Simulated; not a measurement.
# Tb4Sn2Se10, PBE: a self-consistent calculation at fixed positions

Program: an electronic-structure code (development build), plane waves with its own PAW datasets. The cell is a known structure type with other elements put in, at an estimated volume. It was generated, and needn't be a real material.

## Input

Lengths are in Å, energies in eV and positions fractional. Keys for the starting density, mixing and convergence are left out.

```yaml
crystal:
  lattice:
    - [7.996879, 0.0, 0.0]
    - [0.0, 11.653868, 0.0]
    - [0.0, 0.0, 3.943621]
  atoms:
    - { symbol: Tb, position: [0.46598, 0.17285, 0.5] }
    - { symbol: Tb, position: [0.53402, 0.82715, 0.5] }
    - { symbol: Tb, position: [0.96598, 0.32715, 0.5] }
    - { symbol: Tb, position: [0.03402, 0.67285, 0.5] }
    - { symbol: Sn, position: [0.0, 0.0, 0.0] }
    - { symbol: Sn, position: [0.5, 0.5, 0.0] }
    - { symbol: Se, position: [0.82826, 0.09314, 0.5] }
    - { symbol: Se, position: [0.17174, 0.90686, 0.5] }
    - { symbol: Se, position: [0.32826, 0.40686, 0.5] }
    - { symbol: Se, position: [0.67174, 0.59314, 0.5] }
    - { symbol: Se, position: [0.17306, 0.1951, 0.0] }
    - { symbol: Se, position: [0.82694, 0.8049, 0.0] }
    - { symbol: Se, position: [0.67306, 0.3049, 0.0] }
    - { symbol: Se, position: [0.32694, 0.6951, 0.0] }
    - { symbol: Se, position: [0.5, 0.0, 0.0] }
    - { symbol: Se, position: [0.0, 0.5, 0.0] }
kpoints:
  mp_grid: { grid: [3, 2, 5], shift: [0.0, 0.0, 0.5] }
magnetization:
  spin_polarized: false
scf:
  occupations: { method: fermi_dirac }
  lower_state_search: "off"
hamiltonian:
  pseudopotentials: { kind: paw }
  xc: pbe
basis:
  ecutwfc: 420
```

## Result

- Free energy: -106512.8372 eV per cell, -6657.0523 eV per atom (its zero depends on the PAW datasets)
- Energy extrapolated to zero smearing: -106511.2137 eV per cell
- Valence electrons: 264
- k-points at the start of the run: 12
- Spin: not polarised

Electrons near each atom are the smooth valence density's integral over a sphere (radii in Å: Tb 1.40, Sn 1.40, Se 1.40). The spheres may overlap, only waves up to 11 Å⁻¹ are summed, and the values aren't ionic charges.

| Atom | Electrons |
|---|---|
| Tb 1 | 16.84 |
| Tb 2 | 16.84 |
| Tb 3 | 16.84 |
| Tb 4 | 16.84 |
| Sn 5 | 12.33 |
| Sn 6 | 12.33 |
| Se 7 | 15.09 |
| Se 8 | 15.09 |
| Se 9 | 15.09 |
| Se 10 | 15.09 |
| Se 11 | 15.08 |
| Se 12 | 15.08 |
| Se 13 | 15.08 |
| Se 14 | 15.08 |
| Se 15 | 15.10 |
| Se 16 | 15.10 |

Long-wave Fourier components of the smooth valence density, as its integral over the cell times exp(-iG·r), in electrons:

| h k l | d, Å | Re | Im |
|---|---|---|---|
| 1 1 0 | 6.594 | -3.21 | 0.00 |
| 1 -1 0 | 6.594 | -3.21 | 0.00 |
| 0 2 0 | 5.827 | -6.40 | 0.00 |
| 1 2 0 | 4.709 | 2.86 | 0.00 |
| 1 -2 0 | 4.709 | -2.86 | 0.00 |
| 2 0 0 | 3.998 | 39.1 | 0.00 |
| 0 0 1 | 3.944 | -10.3 | 0.00 |
| 2 1 0 | 3.782 | 4.10 | 0.00 |
| 2 -1 0 | 3.782 | -4.10 | 0.00 |
| 1 3 0 | 3.494 | 21.1 | 0.00 |
| 1 -3 0 | 3.494 | 21.1 | 0.00 |
| 1 1 1 | 3.385 | 6.19 | 0.00 |
| 1 1 -1 | 3.385 | 6.19 | 0.00 |
| 1 -1 1 | 3.385 | 6.19 | 0.00 |

This state isn't known to be the ground state.
